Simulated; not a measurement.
# Li2Nd2S4, PBE: a self-consistent calculation at fixed positions

Program: an electronic-structure code (development build), plane waves with its own PAW datasets. The cell is a known structure type with other elements put in, at an estimated volume. It was generated, and needn't be a real material.

## Input

Lengths are in Å, energies in eV and positions fractional. Keys for the starting density, mixing and convergence are left out.

```yaml
crystal:
  lattice:
    - [7.75610155, 0.0, 0.0]
    - [-1.93902489, 3.35849447, 0.0]
    - [-1.93902489, 1.11949516, 6.41558387]
  atoms:
    - { symbol: Li, position: [0.0, 0.0, 0.0] }
    - { symbol: Li, position: [0.5, 0.0, 0.0] }
    - { symbol: Nd, position: [0.25, 0.5, 0.5] }
    - { symbol: Nd, position: [0.75, 0.5, 0.5] }
    - { symbol: S, position: [0.12236, 0.75528, 0.73416] }
    - { symbol: S, position: [0.62236, 0.75528, 0.73416] }
    - { symbol: S, position: [0.37764, 0.24472, 0.26584] }
    - { symbol: S, position: [0.87764, 0.24472, 0.26584] }
kpoints:
  mp_grid: { grid: [3, 5, 3], shift: [0.5, 0.5, 0.0] }
magnetization:
  spin_polarized: true
scf:
  occupations: { method: methfessel_paxton, width: 0.225 }
hamiltonian:
  pseudopotentials: { kind: paw }
  xc: pbe
basis:
  ecutwfc: 420
```

## Result

- Free energy: -18693.2020 eV per cell, -2336.6502 eV per atom (its zero depends on the PAW datasets)
- Energy extrapolated to zero smearing: -18693.2176 eV per cell
- Valence electrons: 58
- k-points at the start of the run: 23
- Spin: collinear
- Total spin moment of the cell: about 6.0 μB

Electrons near each atom are the smooth valence density's integral over a sphere (radii in Å: Li 1.40, Nd 1.40, S 1.32). The spheres may overlap, only waves up to 11 Å⁻¹ are summed, and the values aren't ionic charges. The spin moments are the program's own, from other spheres that don't overlap.

| Atom | Electrons | Spin moment, μB |
|---|---|---|
| Li 1 | 2.43 | 0.00 |
| Li 2 | 2.43 | 0.00 |
| Nd 3 | 11.68 | 2.97 |
| Nd 4 | 11.68 | 2.97 |
| S 5 | 5.45 | -0.04 |
| S 6 | 5.45 | -0.04 |
| S 7 | 5.45 | -0.04 |
| S 8 | 5.45 | -0.04 |

Long-wave Fourier components of the smooth valence density, as its integral over the cell times exp(-iG·r), in electrons:

| h k l | d, Å | Re | Im |
|---|---|---|---|
| 0 0 1 | 6.416 | -19.9 | 0.00 |
| 0 1 0 | 3.308 | -10.4 | 0.00 |
| 2 -1 -1 | 3.308 | -10.4 | 0.00 |
| 2 0 0 | 3.308 | -10.4 | 0.00 |
| 0 0 2 | 3.208 | 6.28 | 0.00 |
| 0 1 1 | 3.171 | 5.99 | 0.00 |
| 2 -1 0 | 3.171 | 5.99 | 0.00 |
| 2 0 -1 | 3.171 | 5.99 | 0.00 |
| 0 1 -1 | 2.754 | 24.3 | 0.00 |
| 2 -1 -2 | 2.754 | 24.3 | 0.00 |
| 2 0 1 | 2.754 | 24.3 | 0.00 |
| 0 1 2 | 2.531 | -5.60 | 0.00 |
| 2 -1 1 | 2.531 | -5.60 | 0.00 |
| 2 0 -2 | 2.531 | -5.60 | 0.00 |

This state isn't known to be the ground state. An open f shell has many self-consistent states, and a run often ends in a higher one.
